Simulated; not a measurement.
# Sr, PBE: a self-consistent calculation at fixed positions

Program: an electronic-structure code (development build), plane waves with its own PAW datasets. The system is an isolated atom, molecule or cluster in a periodic box.

## Input

Lengths are in Å, energies in eV and positions fractional. Keys for the starting density, mixing and convergence are left out.

```yaml
crystal:
  lattice:
    - [8.470413, 0.0, 0.0]
    - [0.0, 9.002055, 0.0]
    - [0.0, 0.0, 8.357774]
  atoms:
    - { symbol: Sr, position: [0.425837, 0.847503, 0.896228] }
kpoints:
  mp_grid: { grid: [1, 1, 1], shift: [0.0, 0.0, 0.0] }
magnetization:
  spin_polarized: false
scf:
  occupations: { method: fermi_dirac }
  lower_state_search: "off"
hamiltonian:
  pseudopotentials: { kind: paw }
  xc: pbe
basis:
  ecutwfc: 420
```

## Result

- Free energy: -3542.8319 eV per cell, -3542.8319 eV per atom (its zero depends on the PAW datasets)
- Energy extrapolated to zero smearing: -3542.8318 eV per cell
- Valence electrons: 10
- k-points at the start of the run: 1
- Spin: not polarised

Electrons near each atom are the smooth valence density's integral over a sphere (radii in Å: Sr 1.40). The spheres may overlap, only waves up to 11 Å⁻¹ are summed, and the values aren't ionic charges.

| Atom | Electrons |
|---|---|
| Sr 1 | 7.86 |

Long-wave Fourier components of the smooth valence density, as its integral over the cell times exp(-iG·r), in electrons:

| h k l | d, Å | Re | Im |
|---|---|---|---|
| 0 1 0 | 9.002 | 5.01 | 7.13 |
| 1 0 0 | 8.470 | -7.65 | -3.85 |
| 0 0 1 | 8.358 | 6.77 | 5.17 |
| 1 1 0 | 6.169 | -1.12 | -7.59 |
| 1 -1 0 | 6.169 | -6.76 | 3.63 |
| 0 1 1 | 6.125 | -0.30 | 7.64 |
| 0 1 -1 | 6.125 | 7.29 | 2.30 |
| 1 0 1 | 5.949 | -3.30 | -6.77 |
| 1 0 -1 | 5.949 | -7.40 | 1.39 |
| 1 1 1 | 4.963 | 3.33 | -6.02 |
| 1 1 -1 | 4.963 | -4.93 | -4.80 |
| 1 -1 1 | 4.963 | -6.78 | -1.09 |
| 1 -1 -1 | 4.963 | -2.84 | 6.26 |
| 0 2 0 | 4.501 | -2.21 | 6.13 |

This state isn't known to be the ground state.
